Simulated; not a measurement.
# Bi2Cd2Cl2S4, PBE: a self-consistent calculation at fixed positions

Program: an electronic-structure code (development build), plane waves with its own PAW datasets. The cell is a known structure type with other elements put in, then strained and with its atoms displaced. It was generated, and needn't be a real material.

## Input

Lengths are in Å, energies in eV and positions fractional. Keys for the starting density, mixing and convergence are left out.

```yaml
crystal:
  lattice:
    - [-0.078438, 3.97391, -0.063294]
    - [6.523136, -2.116036, 0.0457]
    - [0.166599, 0.151791, -9.87167]
  atoms:
    - { symbol: Bi, position: [0.244188, 0.585422, 0.311559] }
    - { symbol: Bi, position: [0.708803, 0.378932, 0.681888] }
    - { symbol: Cd, position: [0.003829, 0.961266, 0.020774] }
    - { symbol: Cd, position: [0.987796, 0.987878, 0.522505] }
    - { symbol: Cl, position: [0.324483, 0.738499, 0.953804] }
    - { symbol: Cl, position: [0.69798, 0.302958, 0.0658] }
    - { symbol: S, position: [0.335828, 0.720589, 0.572971] }
    - { symbol: S, position: [0.638657, 0.262257, 0.446205] }
    - { symbol: S, position: [0.912201, 0.824752, 0.269293] }
    - { symbol: S, position: [0.097961, 0.147624, 0.755755] }
kpoints:
  mp_grid: { grid: [5, 3, 2], shift: [0.5, 0.0, 0.5] }
magnetization:
  spin_polarized: false
scf:
  occupations: { method: fermi_dirac }
  lower_state_search: "off"
hamiltonian:
  pseudopotentials: { kind: paw }
  xc: pbe
basis:
  ecutwfc: 420
```

## Result

- Free energy: -47074.4409 eV per cell, -4707.4441 eV per atom (its zero depends on the PAW datasets)
- Energy extrapolated to zero smearing: -47074.4408 eV per cell
- Valence electrons: 108
- k-points at the start of the run: 15
- Spin: not polarised

Electrons near each atom are the smooth valence density's integral over a sphere (radii in Å: Bi 1.40, Cd 1.40, Cl 1.28, S 1.32). The spheres may overlap, only waves up to 11 Å⁻¹ are summed, and the values aren't ionic charges.

| Atom | Electrons |
|---|---|
| Bi 1 | 12.70 |
| Bi 2 | 12.79 |
| Cd 3 | 18.59 |
| Cd 4 | 18.70 |
| Cl 5 | 6.23 |
| Cl 6 | 6.13 |
| S 7 | 5.26 |
| S 8 | 5.34 |
| S 9 | 5.42 |
| S 10 | 5.38 |

Long-wave Fourier components of the smooth valence density, as the integral over the cell of the density times exp(-iG·r), in electrons:

| h k l | d, Å | Re | Im |
|---|---|---|---|
| 0 0 1 | 9.868 | -9.32 | -0.11 |
| 0 1 0 | 6.479 | 17.0 | 4.10 |
| 0 1 1 | 5.455 | 19.5 | 6.95 |
| 0 1 -1 | 5.378 | -8.02 | 1.05 |
| 0 0 2 | 4.934 | 22.8 | -10.2 |
| 0 1 2 | 3.955 | 25.8 | -1.26 |
| 0 1 -2 | 3.896 | 42.7 | 12.4 |
| 1 -1 0 | 3.839 | 13.8 | -5.84 |
| 1 0 0 | 3.754 | 26.6 | 0.23 |
| 1 -1 1 | 3.610 | 8.46 | -2.15 |
| 1 0 1 | 3.550 | -7.08 | -4.16 |
| 1 -1 -1 | 3.547 | -6.91 | -4.44 |
| 1 0 -1 | 3.469 | 9.06 | 0.62 |
| 0 0 3 | 3.289 | 18.6 | 0.88 |

This state isn't known to be the ground state.
